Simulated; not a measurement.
# Cr2Sb2S2, PBE +U: a self-consistent calculation at fixed positions

Program: an electronic-structure code (development build), plane waves with its own PAW datasets. The cell is a known structure type with other elements put in, at an estimated volume. It was generated, and needn't be a real material.

## Input

Lengths are in Å, energies in eV and positions fractional. Keys for the starting density, mixing and convergence are left out.

```yaml
crystal:
  lattice:
    - [4.95378835, 0.0, 0.0]
    - [0.0, 5.94901891, 0.0]
    - [0.0, 0.0, 3.66781537]
  atoms:
    - { symbol: Cr, position: [0.2806, 0.0, 0.0], spin: 3.0 }
    - { symbol: Cr, position: [0.7194, 0.5, 0.5], spin: -3.0 }
    - { symbol: Sb, position: [0.0412, 0.374, 0.0] }
    - { symbol: Sb, position: [0.9588, 0.874, 0.5] }
    - { symbol: S, position: [0.454, 0.6337, 0.0] }
    - { symbol: S, position: [0.546, 0.1337, 0.5] }
kpoints:
  mp_grid: { grid: [4, 3, 5], shift: [0.5, 0.0, 0.0] }
magnetization:
  spin_polarized: true
scf:
  occupations: { method: fermi_dirac }
hamiltonian:
  pseudopotentials: { kind: paw }
  xc: pbe
  hubbard:
    projectors: all-electron-ortho-atomic
    sites: [{ species: Cr, l: d, u: 4.49, j: 0.93 }]
    double_counting: amf
total_charge: -1
basis:
  ecutwfc: 420
```

## Result

- Free energy: -21520.0468 eV per cell, -3586.6745 eV per atom (its zero depends on the PAW datasets)
- Energy extrapolated to zero smearing: -21520.0241 eV per cell
- Valence electrons: 71
- k-points at the start of the run: 18
- Spin: collinear
- Total spin moment of the cell: about -0.7 μB

Electrons near each atom are the smooth valence density's integral over a sphere (radii in Å: Cr 1.40, Sb 1.40, S 1.32). The spheres may overlap, only waves up to 11 Å⁻¹ are summed, and the values aren't ionic charges. The spin moments are the program's own, from other spheres that don't overlap.

| Atom | Electrons | Spin moment, μB |
|---|---|---|
| Cr 1 | 13.85 | -0.15 |
| Cr 2 | 13.84 | -0.21 |
| Sb 3 | 13.45 | -0.02 |
| Sb 4 | 13.46 | -0.06 |
| S 5 | 5.60 | -0.01 |
| S 6 | 5.61 | -0.05 |

Long-wave Fourier components of the smooth valence density, as its integral over the cell times exp(-iG·r), in electrons:

| h k l | d, Å | Re | Im |
|---|---|---|---|
| 0 1 0 | 5.949 | 0.03 | 0.00 |
| 1 0 0 | 4.954 | 10.3 | -0.01 |
| 1 1 0 | 3.807 | -2.37 | -16.1 |
| 1 -1 0 | 3.807 | 2.36 | -16.1 |
| 0 1 1 | 3.122 | 2.75 | -8.87 |
| 0 1 -1 | 3.122 | 2.75 | -8.87 |
| 0 2 0 | 2.974 | 17.9 | 12.5 |
| 1 0 1 | 2.948 | 0.01 | -24.3 |
| 1 0 -1 | 2.948 | 0.01 | -24.3 |
| 1 1 1 | 2.641 | -11.3 | -13.8 |
| 1 1 -1 | 2.641 | -11.3 | -13.8 |
| 1 -1 1 | 2.641 | -11.3 | 13.8 |
| 1 -1 -1 | 2.641 | -11.3 | 13.8 |
| 1 2 0 | 2.550 | -2.92 | 18.5 |

This state isn't known to be the ground state.
